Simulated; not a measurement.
# P4K8Be2, r2SCAN: a self-consistent calculation at fixed positions

Program: an electronic-structure code (development build), plane waves with its own PAW datasets. The cell is a slab in vacuum. It was generated, and needn't be a real material.

## Input

Lengths are in Å, energies in eV and positions fractional. Keys for the starting density, mixing and convergence are left out.

```yaml
crystal:
  lattice:
    - [8.579414, 0.0, 0.0]
    - [0.140614, 5.519943, 0.0]
    - [0.0, 0.0, 25.96546537]
  atoms:
    - { symbol: P, position: [0.171295, 0.097206, 0.38193818] }
    - { symbol: P, position: [0.981572, 0.589317, 0.56425841] }
    - { symbol: P, position: [0.754833, 0.097414, 0.32735789] }
    - { symbol: P, position: [0.575203, 0.583818, 0.50798894] }
    - { symbol: K, position: [0.9585, 0.086729, 0.49055708] }
    - { symbol: K, position: [0.775144, 0.57662, 0.67264211] }
    - { symbol: K, position: [0.789983, 0.602953, 0.39950388] }
    - { symbol: K, position: [0.600863, 0.084824, 0.58102981] }
    - { symbol: K, position: [0.508934, 0.097809, 0.43016327] }
    - { symbol: K, position: [0.327553, 0.580853, 0.61157674] }
    - { symbol: K, position: [0.230954, 0.58882, 0.45954766] }
    - { symbol: K, position: [0.037679, 0.074307, 0.64322129] }
    - { symbol: Be, position: [0.96069, 0.099271, 0.35453202] }
    - { symbol: Be, position: [0.780882, 0.584038, 0.53620445] }
kpoints:
  mp_grid: { grid: [2, 3, 1], shift: [0.0, 0.0, 0.0] }
magnetization:
  spin_polarized: false
scf:
  occupations: { method: gaussian, width: 0.0765 }
  lower_state_search: "off"
hamiltonian:
  pseudopotentials: { kind: paw }
  xc: r2scan
efield:
  axis: 3
  dipole_correction: true
basis:
  ecutwfc: 500
```

## Result

- Free energy: -15563.7228 eV per cell, -1111.6945 eV per atom (its zero depends on the PAW datasets)
- Energy extrapolated to zero smearing: -15563.6948 eV per cell
- Valence electrons: 96
- k-points at the start of the run: 4
- Spin: not polarised

Electrons near each atom are the smooth valence density's integral over a sphere (radii in Å: P 1.39, K 1.40, Be 1.31). The spheres may overlap, only waves up to 11 Å⁻¹ are summed, and the values aren't ionic charges.

| Atom | Electrons |
|---|---|
| P 1 | 4.34 |
| P 2 | 4.55 |
| P 3 | 4.29 |
| P 4 | 4.52 |
| K 5 | 7.84 |
| K 6 | 7.82 |
| K 7 | 7.83 |
| K 8 | 7.84 |
| K 9 | 7.84 |
| K 10 | 7.83 |
| K 11 | 7.83 |
| K 12 | 7.82 |
| Be 13 | 2.35 |
| Be 14 | 2.46 |

Long-wave Fourier components of the smooth valence density, as its integral over the cell times exp(-iG·r), in electrons:

| h k l | d, Å | Re | Im |
|---|---|---|---|
| 0 0 1 | 25.965 | -75.5 | 6.33 |
| 0 0 2 | 12.983 | 30.3 | -5.46 |
| 0 0 3 | 8.655 | 7.13 | -2.46 |
| 1 0 0 | 8.577 | 6.27 | 11.3 |
| 1 0 1 | 8.144 | -2.53 | -4.03 |
| 1 0 -1 | 8.144 | -3.56 | -7.81 |
| 1 0 2 | 7.156 | -4.21 | -5.29 |
| 1 0 -2 | 7.156 | -2.14 | -2.38 |
| 0 0 4 | 6.491 | -18.3 | 10.8 |
| 1 0 3 | 6.092 | 5.90 | 5.79 |
| 1 0 -3 | 6.092 | 5.17 | 7.79 |
| 0 1 0 | 5.520 | -0.34 | -0.27 |
| 0 1 1 | 5.399 | -3.80 | -7.21 |
| 0 1 -1 | 5.399 | 5.12 | 6.83 |

This state isn't known to be the ground state.
